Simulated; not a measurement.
# N2CLu2, r2SCAN: a self-consistent calculation at fixed positions

Program: an electronic-structure code (development build), plane waves with its own PAW datasets. The cell is a known structure type with other elements put in, at an estimated volume. It was generated, and needn't be a real material.

## Input

Lengths are in Å, energies in eV and positions fractional. Keys for the starting density, mixing and convergence are left out.

```yaml
crystal:
  lattice:
    - [0.0, 4.291125, 0.0]
    - [4.291125, 0.0, 0.0]
    - [2.145562, 2.145562, -5.044138]
  atoms:
    - { symbol: "N", position: [0.1419, 0.1419, 0.7162] }
    - { symbol: "N", position: [0.8581, 0.8581, 0.2838] }
    - { symbol: C, position: [0.0, 0.0, 0.0] }
    - { symbol: Lu, position: [0.75, 0.25, 0.5] }
    - { symbol: Lu, position: [0.25, 0.75, 0.5] }
kpoints:
  mp_grid: { grid: [5, 5, 4], shift: [0.5, 0.5, 0.0] }
magnetization:
  spin_polarized: false
scf:
  occupations: { method: fermi_dirac, width: 0.0474 }
  lower_state_search: "off"
hamiltonian:
  pseudopotentials: { kind: paw }
  xc: r2scan
basis:
  ecutwfc: 500
```

## Result

- Free energy: -30507.1653 eV per cell, -6101.4331 eV per atom (its zero depends on the PAW datasets)
- Energy extrapolated to zero smearing: -30507.1479 eV per cell
- Valence electrons: 64
- k-points at the start of the run: 33
- Spin: not polarised

Electrons near each atom are the smooth valence density's integral over a sphere (radii in Å: N 1.02, C 1.06, Lu 1.40). The spheres may overlap, only waves up to 11 Å⁻¹ are summed, and the values aren't ionic charges.

| Atom | Electrons |
|---|---|
| N 1 | 5.06 |
| N 2 | 5.06 |
| C 3 | 4.10 |
| Lu 4 | 23.04 |
| Lu 5 | 23.04 |

Long-wave Fourier components of the smooth valence density, as its integral over the cell times exp(-iG·r), in electrons:

| h k l | d, Å | Re | Im |
|---|---|---|---|
| 0 0 1 | 5.044 | -41.3 | 0.00 |
| 0 1 0 | 3.949 | 7.68 | 0.00 |
| 0 1 1 | 3.949 | 7.68 | 0.00 |
| 1 0 0 | 3.949 | 7.68 | 0.00 |
| 1 0 1 | 3.949 | 7.68 | 0.00 |
| 1 1 1 | 3.034 | -25.4 | 0.00 |
| 1 -1 0 | 3.034 | -25.4 | 0.00 |
| 0 1 2 | 2.647 | -3.73 | 0.00 |
| 0 1 -1 | 2.647 | -3.73 | 0.00 |
| 1 0 2 | 2.647 | -3.73 | 0.00 |
| 1 0 -1 | 2.647 | -3.73 | 0.00 |
| 1 1 0 | 2.600 | 32.0 | 0.00 |
| 1 1 2 | 2.600 | 32.0 | 0.00 |
| 1 -1 1 | 2.600 | 32.0 | 0.00 |

This state isn't known to be the ground state.
